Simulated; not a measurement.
# Br6C2H2, B3LYP: a self-consistent calculation at fixed positions

Program: an electronic-structure code (development build), plane waves with its own PAW datasets. The cell is strained, with displaced atoms. It was generated, and needn't be a real material.

## Input

Lengths are in Å, energies in eV and positions fractional. Keys for the starting density, mixing and convergence are left out.

```yaml
crystal:
  lattice:
    - [3.12513, 5.428774, -0.119465]
    - [-3.178117, 5.459366, -0.069481]
    - [-0.05759, -0.125687, 7.400904]
  atoms:
    - { symbol: Br, position: [0.695726, 0.943288, 0.997437] }
    - { symbol: Br, position: [0.058332, 0.633004, 0.502139] }
    - { symbol: Br, position: [0.360053, 0.682489, 0.992967] }
    - { symbol: Br, position: [0.294186, 0.076638, 0.4904] }
    - { symbol: Br, position: [0.951074, 0.374555, 0.994956] }
    - { symbol: Br, position: [0.626674, 0.309089, 0.513332] }
    - { symbol: C, position: [0.670466, 0.6653, 0.076585] }
    - { symbol: C, position: [0.327326, 0.349258, 0.588855] }
    - { symbol: H, position: [0.675827, 0.667462, 0.237492] }
    - { symbol: H, position: [0.327381, 0.343593, 0.731973] }
kpoints:
  mp_grid: { grid: [2, 2, 2], shift: [0, 0, 0] }
magnetization:
  spin_polarized: false
scf:
  occupations: { method: fermi_dirac, width: 0.0989 }
hamiltonian:
  pseudopotentials: { kind: paw }
  xc: b3lyp
basis:
  ecutwfc: 420
```

## Result

The hybrid ran on the mesh above. Its free energy and density were then corrected to a 4×4×3 mesh, by adding the change that a BLYP run showed between the two meshes.

- Free energy: -17299.0145 eV per cell, -1729.9014 eV per atom (its zero depends on the PAW datasets)
- Valence electrons: 52
- k-points at the start of the run: 8
- Spin: not polarised

Electrons near each atom are the smooth valence density's integral over a sphere (radii in Å: Br 1.40, C 1.06, H 0.66). The spheres may overlap, only waves up to 11 Å⁻¹ are summed, and the values aren't ionic charges.

| Atom | Electrons |
|---|---|
| Br 1 | 6.17 |
| Br 2 | 6.29 |
| Br 3 | 6.14 |
| Br 4 | 6.18 |
| Br 5 | 6.21 |
| Br 6 | 6.26 |
| C 7 | 3.94 |
| C 8 | 4.22 |
| H 9 | 0.76 |
| H 10 | 0.92 |

Long-wave Fourier components of the smooth valence density, as its integral over the cell times exp(-iG·r), in electrons:

| h k l | d, Å | Re | Im |
|---|---|---|---|
| 0 0 1 | 7.397 | 0.11 | 1.02 |
| 0 1 0 | 5.478 | -6.14 | -0.36 |
| 1 1 0 | 5.441 | -5.36 | 1.29 |
| 1 0 0 | 5.430 | -4.16 | -0.73 |
| 1 1 -1 | 4.457 | 3.86 | -9.85 |
| 1 0 -1 | 4.443 | -3.34 | 9.89 |
| 0 1 -1 | 4.410 | -3.70 | 10.7 |
| 0 1 1 | 4.395 | 3.70 | 9.09 |
| 1 0 1 | 4.314 | 3.35 | 9.21 |
| 1 1 1 | 4.313 | -4.22 | -8.29 |
| 0 0 2 | 3.699 | 23.9 | -4.73 |
| 1 2 0 | 3.158 | -2.52 | 0.20 |
| 1 -1 0 | 3.151 | -1.62 | 0.32 |
| 2 1 0 | 3.130 | -3.11 | -0.80 |

This state isn't known to be the ground state.
